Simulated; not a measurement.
# Pb2Sb4, r2SCAN: a self-consistent calculation at fixed positions

Program: an electronic-structure code (development build), plane waves with its own PAW datasets. The cell is a known structure type with other elements put in, then strained and with its atoms displaced. It was generated, and needn't be a real material.

## Input

Lengths are in Å, energies in eV and positions fractional. Keys for the starting density, mixing and convergence are left out.

```yaml
crystal:
  lattice:
    - [-0.009696, 4.340736, 4.342101]
    - [4.311277, 0.003909, 4.328496]
    - [4.317219, 4.333073, -0.002033]
  atoms:
    - { symbol: Pb, position: [0.00256, 0.990942, 0.014439] }
    - { symbol: Pb, position: [0.249065, 0.251916, 0.241503] }
    - { symbol: Sb, position: [0.631404, 0.620206, 0.61976] }
    - { symbol: Sb, position: [0.132161, 0.625693, 0.617278] }
    - { symbol: Sb, position: [0.626547, 0.631252, 0.119458] }
    - { symbol: Sb, position: [0.619205, 0.122297, 0.625874] }
kpoints:
  mp_grid: { grid: [4, 4, 4], shift: [0.0, 0.0, 0.0] }
magnetization:
  spin_polarized: false
scf:
  occupations: { method: fermi_dirac }
  lower_state_search: "off"
hamiltonian:
  pseudopotentials: { kind: paw }
  xc: r2scan
basis:
  ecutwfc: 500
```

## Result

- Free energy: -49836.6686 eV per cell, -8306.1114 eV per atom (its zero depends on the PAW datasets)
- Energy extrapolated to zero smearing: -49836.6387 eV per cell
- Valence electrons: 88
- k-points at the start of the run: 36
- Spin: not polarised

Electrons near each atom are the smooth valence density's integral over a sphere (radii in Å: Pb 1.40, Sb 1.40). The spheres may overlap, only waves up to 11 Å⁻¹ are summed, and the values aren't ionic charges.

| Atom | Electrons |
|---|---|
| Pb 1 | 11.89 |
| Pb 2 | 11.89 |
| Sb 3 | 13.10 |
| Sb 4 | 13.09 |
| Sb 5 | 13.10 |
| Sb 6 | 13.10 |

Long-wave Fourier components of the smooth valence density, as its integral over the cell times exp(-iG·r), in electrons:

| h k l | d, Å | Re | Im |
|---|---|---|---|
| 1 0 0 | 5.012 | -6.44 | 5.80 |
| 0 0 1 | 5.000 | -6.05 | 4.92 |
| 1 1 1 | 4.997 | -6.67 | -6.87 |
| 0 1 0 | 4.991 | -6.12 | 7.10 |
| 1 1 0 | 4.336 | -0.72 | 0.45 |
| 1 0 1 | 4.335 | -0.10 | -1.66 |
| 0 1 1 | 4.319 | 1.13 | -0.72 |
| 2 1 1 | 3.070 | 15.1 | 1.01 |
| 1 0 -1 | 3.066 | 15.2 | 1.17 |
| 0 1 -1 | 3.062 | 15.1 | 0.59 |
| 1 -1 0 | 3.061 | 15.1 | -0.59 |
| 1 1 2 | 3.058 | 15.0 | -0.18 |
| 1 2 1 | 3.055 | 15.1 | -1.26 |
| 2 1 0 | 2.619 | 19.1 | 16.0 |

This state isn't known to be the ground state.
